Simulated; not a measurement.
# CaMnZr2F11, r2SCAN: a self-consistent calculation at fixed positions

Program: an electronic-structure code (development build), plane waves with its own PAW datasets. The cell is a known structure type with other elements put in, at an estimated volume. It was generated, and needn't be a real material.

## Input

Lengths are in Å, energies in eV and positions fractional. Keys for the starting density, mixing and convergence are left out.

```yaml
crystal:
  lattice:
    - [4.67157, 3.466202, 0.0]
    - [4.67157, -3.466202, 0.0]
    - [3.512237, 0.0, -7.131524]
  atoms:
    - { symbol: Ca, position: [0.0, 0.0, 0.0] }
    - { symbol: Mn, position: [0.0, 0.0, 0.5] }
    - { symbol: Zr, position: [0.50168, 0.50168, 0.76714] }
    - { symbol: Zr, position: [0.49832, 0.49832, 0.23286] }
    - { symbol: F, position: [0.5, 0.5, 0.5] }
    - { symbol: F, position: [0.331, 0.669, 0.0] }
    - { symbol: F, position: [0.669, 0.331, 0.0] }
    - { symbol: F, position: [0.2537, 0.2537, 0.3511] }
    - { symbol: F, position: [0.7463, 0.7463, 0.6489] }
    - { symbol: F, position: [0.2652, 0.2652, 0.8918] }
    - { symbol: F, position: [0.7348, 0.7348, 0.1082] }
    - { symbol: F, position: [0.222, 0.8012, 0.6926] }
    - { symbol: F, position: [0.1988, 0.778, 0.3074] }
    - { symbol: F, position: [0.778, 0.1988, 0.3074] }
    - { symbol: F, position: [0.8012, 0.222, 0.6926] }
kpoints:
  mp_grid: { grid: [4, 4, 3], shift: [0.0, 0.0, 0.0] }
magnetization:
  spin_polarized: false
scf:
  occupations: { method: tetrahedron }
  lower_state_search: "off"
hamiltonian:
  pseudopotentials: { kind: paw }
  xc: r2scan
basis:
  ecutwfc: 500
```

## Result

- Free energy: -23043.5075 eV per cell, -1536.2338 eV per atom (its zero depends on the PAW datasets)
- Valence electrons: 126
- k-points at the start of the run: 17
- Spin: not polarised

Electrons near each atom are the smooth valence density's integral over a sphere (radii in Å: Ca 1.40, Mn 1.40, Zr 1.40, F 0.96). The spheres may overlap, only waves up to 11 Å⁻¹ are summed, and the values aren't ionic charges.

| Atom | Electrons |
|---|---|
| Ca 1 | 8.38 |
| Mn 2 | 14.21 |
| Zr 3 | 10.22 |
| Zr 4 | 10.22 |
| F 5 | 6.78 |
| F 6 | 6.80 |
| F 7 | 6.80 |
| F 8 | 6.74 |
| F 9 | 6.74 |
| F 10 | 6.79 |
| F 11 | 6.79 |
| F 12 | 6.75 |
| F 13 | 6.75 |
| F 14 | 6.75 |
| F 15 | 6.75 |

Long-wave Fourier components of the smooth valence density, as its integral over the cell times exp(-iG·r), in electrons:

| h k l | d, Å | Re | Im |
|---|---|---|---|
| 0 0 1 | 7.131 | -3.60 | 0.00 |
| 0 1 0 | 5.342 | -5.06 | 0.00 |
| 1 0 0 | 5.342 | -5.06 | 0.00 |
| 0 1 1 | 5.005 | -12.1 | 0.00 |
| 1 0 1 | 5.005 | -12.1 | 0.00 |
| 1 1 1 | 4.611 | -5.49 | 0.00 |
| 1 1 0 | 4.191 | 53.0 | 0.00 |
| 0 1 -1 | 3.794 | -7.37 | 0.00 |
| 1 0 -1 | 3.794 | -7.37 | 0.00 |
| 1 1 2 | 3.617 | 0.52 | 0.00 |
| 0 0 2 | 3.566 | 3.27 | 0.00 |
| 1 -1 0 | 3.466 | 33.2 | 0.00 |
| 1 0 2 | 3.448 | 36.6 | 0.00 |
| 0 1 2 | 3.448 | 36.6 | 0.00 |

This state isn't known to be the ground state.
